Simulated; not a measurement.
# Se2PtRb2, a composed functional: a self-consistent calculation at fixed positions

Program: an electronic-structure code (development build), plane waves with its own PAW datasets. The cell is a known structure type with other elements put in, at an estimated volume. It was generated, and needn't be a real material.

## Input

Lengths are in Å, energies in eV and positions fractional. Keys for the starting density, mixing and convergence are left out.

```yaml
crystal:
  lattice:
    - [0.0, 0.0, 3.724093]
    - [5.049011, -3.749671, 1.862047]
    - [5.049011, 3.749671, -1.862047]
  atoms:
    - { symbol: Se, position: [0.705, 0.795, 0.205] }
    - { symbol: Se, position: [0.295, 0.205, 0.795] }
    - { symbol: Pt, position: [0.0, 0.0, 0.0] }
    - { symbol: Rb, position: [0.5, 0.685, 0.685] }
    - { symbol: Rb, position: [0.5, 0.315, 0.315] }
kpoints:
  mp_grid: { grid: [5, 3, 3], shift: [0.5, 0.0, 0.0] }
magnetization:
  spin_polarized: false
scf:
  occupations: { method: fermi_dirac }
  lower_state_search: "off"
hamiltonian:
  pseudopotentials: { kind: paw }
  xc: { exchange: r2scan, correlation: pbesol }
basis:
  ecutwfc: 500
```

## Result

- Free energy: -30093.0847 eV per cell, -6018.6169 eV per atom (its zero depends on the PAW datasets)
- Energy extrapolated to zero smearing: -30093.0847 eV per cell
- Valence electrons: 68
- k-points at the start of the run: 16
- Spin: not polarised

Electrons near each atom are the smooth valence density's integral over a sphere (radii in Å: Se 1.40, Pt 1.40, Rb 1.40). The spheres may overlap, only waves up to 11 Å⁻¹ are summed, and the values aren't ionic charges.

| Atom | Electrons |
|---|---|
| Se 1 | 15.33 |
| Se 2 | 15.33 |
| Pt 3 | 17.23 |
| Rb 4 | 7.47 |
| Rb 5 | 7.47 |

Long-wave Fourier components of the smooth valence density, as its integral over the cell times exp(-iG·r), in electrons:

| h k l | d, Å | Re | Im |
|---|---|---|---|
| 0 0 1 | 6.021 | 18.2 | 0.00 |
| 0 1 0 | 6.021 | 18.2 | 0.00 |
| 0 1 1 | 5.049 | 33.7 | 0.00 |
| 0 1 -1 | 3.750 | 2.43 | 0.00 |
| 1 0 -1 | 3.494 | -7.77 | 0.00 |
| 1 1 0 | 3.494 | -7.77 | 0.00 |
| 1 1 -1 | 3.336 | -3.89 | 0.00 |
| 1 0 0 | 3.336 | -3.89 | 0.00 |
| 0 1 2 | 3.071 | 25.1 | 0.00 |
| 0 2 1 | 3.071 | 25.1 | 0.00 |
| 0 0 2 | 3.010 | -13.3 | 0.00 |
| 0 2 0 | 3.010 | -13.3 | 0.00 |
| 1 0 -2 | 2.783 | 9.63 | 0.00 |
| 1 2 0 | 2.783 | 9.63 | 0.00 |

This state isn't known to be the ground state.
